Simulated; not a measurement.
# Mn2W2O8, PBE +U: a self-consistent calculation at fixed positions

Program: an electronic-structure code (development build), plane waves with its own PAW datasets. The cell matches entry 9013907 of the Crystallography Open Database, at 1.034 times its volume per atom.

## Input

Lengths are in Å, energies in eV and positions fractional. Keys for the starting density, mixing and convergence are left out.

```yaml
crystal:
  lattice:
    - [4.88387922, 0.0, 0.0]
    - [0.0, 5.82455683, 0.0]
    - [-0.10046837, 0.0, 5.04870762]
  atoms:
    - { symbol: Mn, position: [0.5, 0.6856, 0.25], spin: 4.5 }
    - { symbol: Mn, position: [0.5, 0.3144, 0.75], spin: -4.5 }
    - { symbol: W, position: [0.0, 0.18, 0.25], spin: 1.0 }
    - { symbol: W, position: [0.0, 0.82, 0.75], spin: -1.0 }
    - { symbol: O, position: [0.211, 0.102, 0.943] }
    - { symbol: O, position: [0.789, 0.102, 0.557] }
    - { symbol: O, position: [0.789, 0.898, 0.057] }
    - { symbol: O, position: [0.211, 0.898, 0.443] }
    - { symbol: O, position: [0.25, 0.374, 0.393] }
    - { symbol: O, position: [0.75, 0.374, 0.107] }
    - { symbol: O, position: [0.75, 0.626, 0.607] }
    - { symbol: O, position: [0.25, 0.626, 0.893] }
kpoints:
  mp_grid: { grid: [4, 3, 4], shift: [0.0, 0.5, 0.5] }
magnetization:
  spin_polarized: true
scf:
  occupations: { method: fermi_dirac }
hamiltonian:
  pseudopotentials: { kind: paw }
  xc: pbe
  hubbard:
    projectors: all-electron-ortho-atomic
    sites: [{ species: Mn, l: d, u: 5.05, j: 0.52 }]
basis:
  ecutwfc: 420
```

## Result

- Free energy: -33109.1458 eV per cell, -2759.0955 eV per atom (its zero depends on the PAW datasets)
- Energy extrapolated to zero smearing: -33109.1458 eV per cell
- Valence electrons: 106
- k-points at the start of the run: 16
- Spin: collinear
- Total spin moment of the cell: about 0.0 μB

Electrons near each atom are the smooth valence density's integral over a sphere (radii in Å: Mn 1.40, W 1.40, O 0.95). The spheres may overlap, only waves up to 11 Å⁻¹ are summed, and the values aren't ionic charges. The spin moments are the program's own, from other spheres that don't overlap.

| Atom | Electrons | Spin moment, μB |
|---|---|---|
| Mn 1 | 13.98 | 4.20 |
| Mn 2 | 13.98 | -4.20 |
| W 3 | 13.45 | -0.01 |
| W 4 | 13.45 | 0.01 |
| O 5 | 5.77 | 0.00 |
| O 6 | 5.77 | 0.00 |
| O 7 | 5.77 | 0.00 |
| O 8 | 5.77 | 0.00 |
| O 9 | 5.77 | 0.00 |
| O 10 | 5.77 | 0.00 |
| O 11 | 5.77 | 0.00 |
| O 12 | 5.77 | 0.00 |

Long-wave Fourier components of the smooth valence density, as its integral over the cell times exp(-iG·r), in electrons:

| h k l | d, Å | Re | Im |
|---|---|---|---|
| 0 1 0 | 5.825 | 1.44 | 0.00 |
| 1 0 0 | 4.883 | 0.83 | 0.00 |
| 0 1 1 | 3.815 | 0.50 | 0.00 |
| 0 1 -1 | 3.815 | -0.50 | 0.00 |
| 1 1 0 | 3.742 | 20.2 | 0.00 |
| 1 -1 0 | 3.742 | 20.2 | 0.00 |
| 1 1 -1 | 3.028 | 31.2 | 0.00 |
| 1 -1 -1 | 3.028 | -31.2 | 0.00 |
| 1 1 1 | 2.985 | -30.5 | 0.00 |
| 1 -1 1 | 2.985 | 30.5 | 0.00 |
| 0 2 0 | 2.912 | -18.0 | 0.00 |
| 0 0 2 | 2.524 | -14.6 | 0.00 |
| 0 2 1 | 2.523 | -7.17 | 0.00 |
| 0 2 -1 | 2.523 | 7.17 | 0.00 |

This state isn't known to be the ground state.
